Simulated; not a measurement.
# Tm2B4Co6, a composed functional: a self-consistent calculation at fixed positions

Program: an electronic-structure code (development build), plane waves with its own PAW datasets. The cell is a slab in vacuum. It was generated, and needn't be a real material.

## Input

Lengths are in Å, energies in eV and positions fractional. Keys for the starting density, mixing and convergence are left out.

```yaml
crystal:
  lattice:
    - [4.999553, 0.0, 0.0]
    - [2.518721, 5.334113, 0.0]
    - [0.0, 0.0, 12.500704]
  atoms:
    - { symbol: Tm, position: [0.019269, 0.068347, 0.019474] }
    - { symbol: Tm, position: [0.797072, 0.403116, 0.241883] }
    - { symbol: B, position: [0.212605, 0.571372, 0.174593] }
    - { symbol: B, position: [0.975806, 0.95349, 0.363207] }
    - { symbol: B, position: [0.518323, 0.857066, 0.087225] }
    - { symbol: B, position: [0.425695, 0.13651, 0.288965] }
    - { symbol: Co, position: [0.421948, 0.561711, 0.014397] }
    - { symbol: Co, position: [0.258125, 0.894236, 0.226841] }
    - { symbol: Co, position: [0.35236, 0.236528, 0.123261] }
    - { symbol: Co, position: [0.185643, 0.556829, 0.335817] }
    - { symbol: Co, position: [0.977474, 0.559373, 0.032721] }
    - { symbol: Co, position: [0.788385, 0.901647, 0.224906] }
kpoints:
  mp_grid: { grid: [4, 4, 1], shift: [0.5, 0.0, 0.0] }
magnetization:
  spin_polarized: false
scf:
  occupations: { method: fermi_dirac }
  lower_state_search: standard
hamiltonian:
  pseudopotentials: { kind: paw }
  xc: { exchange: r2scan, correlation: pbe }
basis:
  ecutwfc: 500
```

## Result

- Free energy: -57242.5775 eV per cell, -4770.2148 eV per atom (its zero depends on the PAW datasets)
- Energy extrapolated to zero smearing: -57242.1330 eV per cell
- Valence electrons: 160
- k-points at the start of the run: 8
- Spin: not polarised

Electrons near each atom are the smooth valence density's integral over a sphere (radii in Å: Tm 1.40, B 1.15, Co 1.39). The spheres may overlap, only waves up to 11 Å⁻¹ are summed, and the values aren't ionic charges.

| Atom | Electrons |
|---|---|
| Tm 1 | 20.95 |
| Tm 2 | 20.85 |
| B 3 | 3.07 |
| B 4 | 2.42 |
| B 5 | 2.75 |
| B 6 | 2.71 |
| Co 7 | 16.64 |
| Co 8 | 17.20 |
| Co 9 | 17.32 |
| Co 10 | 16.70 |
| Co 11 | 16.74 |
| Co 12 | 17.23 |

Long-wave Fourier components of the smooth valence density, as the integral over the cell of the density times exp(-iG·r), in electrons:

| h k l | d, Å | Re | Im |
|---|---|---|---|
| 0 0 1 | 12.501 | 65.8 | -97.9 |
| 0 0 2 | 6.250 | -10.6 | -28.4 |
| 0 1 0 | 5.334 | -12.0 | 1.96 |
| 0 1 1 | 4.906 | 1.17 | -3.25 |
| 0 1 -1 | 4.906 | -2.78 | -9.46 |
| 1 1 0 | 4.533 | 10.8 | 3.45 |
| 1 0 0 | 4.521 | 24.0 | -17.4 |
| 1 1 1 | 4.262 | 10.4 | -7.47 |
| 1 1 -1 | 4.262 | 2.79 | -9.27 |
| 1 0 1 | 4.251 | 3.61 | -18.3 |
| 1 0 -1 | 4.251 | 13.8 | 1.90 |
| 0 0 3 | 4.167 | 32.8 | 12.7 |
| 0 1 2 | 4.057 | -20.8 | -16.3 |
| 0 1 -2 | 4.057 | 1.83 | 7.37 |

This state isn't known to be the ground state. Spin polarisation was switched off, and a magnetic state may lie much lower.
